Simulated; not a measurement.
# In2Nb2O8, a composed functional: a self-consistent calculation at fixed positions

Program: an electronic-structure code (development build), plane waves with its own PAW datasets. The cell is disordered. It was generated, and needn't be a real material.

## Input

Lengths are in Å, energies in eV and positions fractional. Keys for the starting density, mixing and convergence are left out.

```yaml
crystal:
  lattice:
    - [5.528028, 0.430729, -0.46557]
    - [0.150721, 5.074606, 1.114974]
    - [-1.198717, 1.094766, 5.61106]
  atoms:
    - { symbol: In, position: [0.46276, 0.542563, 0.819538] }
    - { symbol: In, position: [0.222614, 0.815255, 0.212986] }
    - { symbol: Nb, position: [0.999093, 0.204888, 0.408056] }
    - { symbol: Nb, position: [0.70397, 0.026526, 0.810503] }
    - { symbol: O, position: [0.924622, 0.370069, 0.93265] }
    - { symbol: O, position: [0.045704, 0.503951, 0.652768] }
    - { symbol: O, position: [0.095, 0.772353, 0.819031] }
    - { symbol: O, position: [0.277914, 0.154345, 0.837778] }
    - { symbol: O, position: [0.223439, 0.431582, 0.09919] }
    - { symbol: O, position: [0.545729, 0.433152, 0.27087] }
    - { symbol: O, position: [0.562938, 0.086069, 0.156977] }
    - { symbol: O, position: [0.609286, 0.823259, 0.48546] }
kpoints:
  mp_grid: { grid: [4, 4, 4], shift: [0.5, 0.5, 0.5] }
magnetization:
  spin_polarized: false
scf:
  occupations: { method: methfessel_paxton, width: 0.2488 }
  lower_state_search: "off"
hamiltonian:
  pseudopotentials: { kind: paw }
  xc: { exchange: r2scan, correlation: pbe }
basis:
  ecutwfc: 500
```

## Result

- Free energy: -24872.8053 eV per cell, -2072.7338 eV per atom (its zero depends on the PAW datasets)
- Energy extrapolated to zero smearing: -24872.8020 eV per cell
- Valence electrons: 100
- k-points at the start of the run: 32
- Spin: not polarised

Electrons near each atom are the smooth valence density's integral over a sphere (radii in Å: In 1.40, Nb 1.40, O 0.95). The spheres may overlap, only waves up to 11 Å⁻¹ are summed, and the values aren't ionic charges.

| Atom | Electrons |
|---|---|
| In 1 | 11.48 |
| In 2 | 11.39 |
| Nb 3 | 10.77 |
| Nb 4 | 10.89 |
| O 5 | 5.50 |
| O 6 | 5.41 |
| O 7 | 5.58 |
| O 8 | 5.53 |
| O 9 | 5.52 |
| O 10 | 5.51 |
| O 11 | 5.50 |
| O 12 | 5.47 |

Long-wave Fourier components of the smooth valence density, as its integral over the cell times exp(-iG·r), in electrons:

| h k l | d, Å | Re | Im |
|---|---|---|---|
| 1 0 0 | 5.235 | -1.18 | -8.63 |
| 0 0 1 | 5.095 | 10.3 | 5.73 |
| 0 1 0 | 4.691 | -1.50 | -3.94 |
| 0 1 1 | 4.540 | -5.09 | -5.66 |
| 1 0 -1 | 4.457 | 0.90 | -7.82 |
| 1 1 0 | 3.936 | 6.74 | 2.86 |
| 1 -1 -1 | 3.587 | 0.98 | -11.0 |
| 1 1 1 | 3.291 | -3.50 | 3.02 |
| 1 -1 0 | 3.173 | -6.94 | 12.9 |
| 1 0 1 | 3.167 | -10.3 | -4.87 |
| 1 1 -1 | 2.964 | 9.66 | 16.6 |
| 0 1 -1 | 2.894 | -0.85 | 1.13 |
| 0 1 2 | 2.788 | 4.95 | -3.03 |
| 1 -1 -2 | 2.740 | 6.58 | -0.69 |

This state isn't known to be the ground state.
